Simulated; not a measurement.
# Fe6Tl2Rb6, a composed functional: a self-consistent calculation at fixed positions

Program: an electronic-structure code (development build), plane waves with its own PAW datasets. The cell is a known structure type with other elements put in, at an estimated volume. It was generated, and needn't be a real material.

## Input

Lengths are in Å, energies in eV and positions fractional. Keys for the starting density, mixing and convergence are left out.

```yaml
crystal:
  lattice:
    - [9.925536, 0.0, 0.0]
    - [-4.962768, 8.595769, 0.0]
    - [0.0, 0.0, 4.482945]
  atoms:
    - { symbol: Fe, position: [0.1701, 0.1493, 0.25] }
    - { symbol: Fe, position: [0.0208, 0.1701, 0.75] }
    - { symbol: Fe, position: [0.8507, 0.0208, 0.25] }
    - { symbol: Fe, position: [0.8299, 0.8507, 0.75] }
    - { symbol: Fe, position: [0.9792, 0.8299, 0.25] }
    - { symbol: Fe, position: [0.1493, 0.9792, 0.75] }
    - { symbol: Tl, position: [0.6667, 0.3333, 0.25] }
    - { symbol: Tl, position: [0.3334, 0.6667, 0.75] }
    - { symbol: Rb, position: [0.0462, 0.357, 0.25] }
    - { symbol: Rb, position: [0.6892, 0.0462, 0.75] }
    - { symbol: Rb, position: [0.643, 0.6892, 0.25] }
    - { symbol: Rb, position: [0.9538, 0.643, 0.75] }
    - { symbol: Rb, position: [0.3108, 0.9538, 0.25] }
    - { symbol: Rb, position: [0.357, 0.3108, 0.75] }
kpoints:
  mp_grid: { grid: [2, 2, 4], shift: [0.0, 0.0, 0.0] }
magnetization:
  spin_polarized: false
scf:
  occupations: { method: fermi_dirac }
  lower_state_search: "off"
hamiltonian:
  pseudopotentials: { kind: paw }
  xc: { exchange: pbe, correlation: lyp }
basis:
  ecutwfc: 420
```

## Result

- Free energy: -69325.6924 eV per cell, -4951.8352 eV per atom (its zero depends on the PAW datasets)
- Energy extrapolated to zero smearing: -69324.9841 eV per cell
- Valence electrons: 176
- k-points at the start of the run: 12
- Spin: not polarised

Electrons near each atom are the smooth valence density's integral over a sphere (radii in Å: Fe 1.40, Tl 1.40, Rb 1.40). The spheres may overlap, only waves up to 11 Å⁻¹ are summed, and the values aren't ionic charges.

| Atom | Electrons |
|---|---|
| Fe 1 | 15.44 |
| Fe 2 | 15.44 |
| Fe 3 | 15.44 |
| Fe 4 | 15.44 |
| Fe 5 | 15.44 |
| Fe 6 | 15.44 |
| Tl 7 | 11.24 |
| Tl 8 | 11.24 |
| Rb 9 | 7.60 |
| Rb 10 | 7.60 |
| Rb 11 | 7.60 |
| Rb 12 | 7.60 |
| Rb 13 | 7.60 |
| Rb 14 | 7.60 |

Long-wave Fourier components of the smooth valence density, as its integral over the cell times exp(-iG·r), in electrons:

| h k l | d, Å | Re | Im |
|---|---|---|---|
| 0 1 0 | 8.596 | 50.8 | 0.00 |
| 1 0 0 | 8.596 | 50.7 | 0.00 |
| 1 -1 0 | 8.596 | 50.7 | 0.00 |
| 1 1 0 | 4.963 | 19.7 | -0.01 |
| 1 -2 0 | 4.963 | 19.7 | -0.01 |
| 2 -1 0 | 4.963 | 19.7 | -0.01 |
| 0 2 0 | 4.298 | -7.18 | 0.00 |
| 2 0 0 | 4.298 | -7.16 | 0.01 |
| 2 -2 0 | 4.298 | -7.16 | 0.01 |
| 0 1 1 | 3.975 | -12.1 | 0.00 |
| 0 1 -1 | 3.975 | 12.1 | 0.00 |
| 1 0 1 | 3.975 | 12.1 | 0.00 |
| 1 0 -1 | 3.975 | -12.1 | 0.00 |
| 1 -1 1 | 3.975 | -12.1 | 0.00 |

This state isn't known to be the ground state.
